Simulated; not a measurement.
# Rh6CaAs4, a composed functional: a self-consistent calculation at fixed positions

Program: an electronic-structure code (development build), plane waves with its own PAW datasets. The cell is strained, with displaced atoms. It was generated, and needn't be a real material.

## Input

Lengths are in Å, energies in eV and positions fractional. Keys for the starting density, mixing and convergence are left out.

```yaml
crystal:
  lattice:
    - [7.171848, 0.028422, 0.056445]
    - [-3.561309, 6.203188, -0.094322]
    - [0.029434, -0.0398, 3.80906]
  atoms:
    - { symbol: Rh, position: [0.539089, 0.444502, 0.018007] }
    - { symbol: Rh, position: [0.940294, 0.456025, 0.019018] }
    - { symbol: Rh, position: [0.537786, 0.037257, 0.984454] }
    - { symbol: Ca, position: [0.008613, 0.010149, 0.019235] }
    - { symbol: As, position: [0.809382, 0.163951, 0.479578] }
    - { symbol: As, position: [0.389837, 0.221541, 0.454601] }
    - { symbol: As, position: [0.805352, 0.600996, 0.501657] }
    - { symbol: As, position: [0.327309, 0.617582, 0.009877] }
    - { symbol: Rh, position: [0.182753, 0.757265, 0.533912] }
    - { symbol: Rh, position: [0.58364, 0.821024, 0.477791] }
    - { symbol: Rh, position: [0.188073, 0.397994, 0.58515] }
kpoints:
  mp_grid: { grid: [3, 3, 5], shift: [0.0, 0.5, 0.0] }
magnetization:
  spin_polarized: false
scf:
  occupations: { method: cold, width: 0.014 }
  lower_state_search: "off"
hamiltonian:
  pseudopotentials: { kind: paw }
  xc: { exchange: pbe, correlation: pbe }
basis:
  ecutwfc: 420
```

## Result

- Free energy: -59661.8131 eV per cell, -5423.8012 eV per atom (its zero depends on the PAW datasets)
- Energy extrapolated to zero smearing: -59661.8131 eV per cell
- Valence electrons: 172
- k-points at the start of the run: 23
- Spin: not polarised

Electrons near each atom are the smooth valence density's integral over a sphere (radii in Å: Rh 1.40, Ca 1.40, As 1.40). The spheres may overlap, only waves up to 11 Å⁻¹ are summed, and the values aren't ionic charges.

| Atom | Electrons |
|---|---|
| Rh 1 | 16.70 |
| Rh 2 | 16.54 |
| Rh 3 | 16.40 |
| Ca 4 | 8.57 |
| As 5 | 14.74 |
| As 6 | 14.54 |
| As 7 | 14.40 |
| As 8 | 15.10 |
| Rh 9 | 16.47 |
| Rh 10 | 16.72 |
| Rh 11 | 16.96 |

Long-wave Fourier components of the smooth valence density, as its integral over the cell times exp(-iG·r), in electrons:

| h k l | d, Å | Re | Im |
|---|---|---|---|
| 1 0 0 | 6.234 | -15.2 | -3.20 |
| 0 1 0 | 6.216 | -21.9 | -1.35 |
| 1 -1 0 | 6.190 | -19.0 | 12.1 |
| 0 0 1 | 3.808 | -13.8 | -0.41 |
| 1 1 0 | 3.601 | -7.69 | 9.23 |
| 2 -1 0 | 3.586 | -4.30 | -2.78 |
| 1 -2 0 | 3.575 | -4.85 | 15.8 |
| 1 -1 1 | 3.279 | -9.60 | -5.18 |
| 0 1 -1 | 3.278 | -6.91 | -2.59 |
| 1 0 1 | 3.254 | -1.03 | 5.32 |
| 1 0 -1 | 3.245 | -16.3 | -4.55 |
| 0 1 1 | 3.217 | -10.3 | -8.85 |
| 1 -1 -1 | 3.209 | -0.31 | 0.54 |
| 2 0 0 | 3.117 | 4.36 | 2.99 |

This state isn't known to be the ground state.
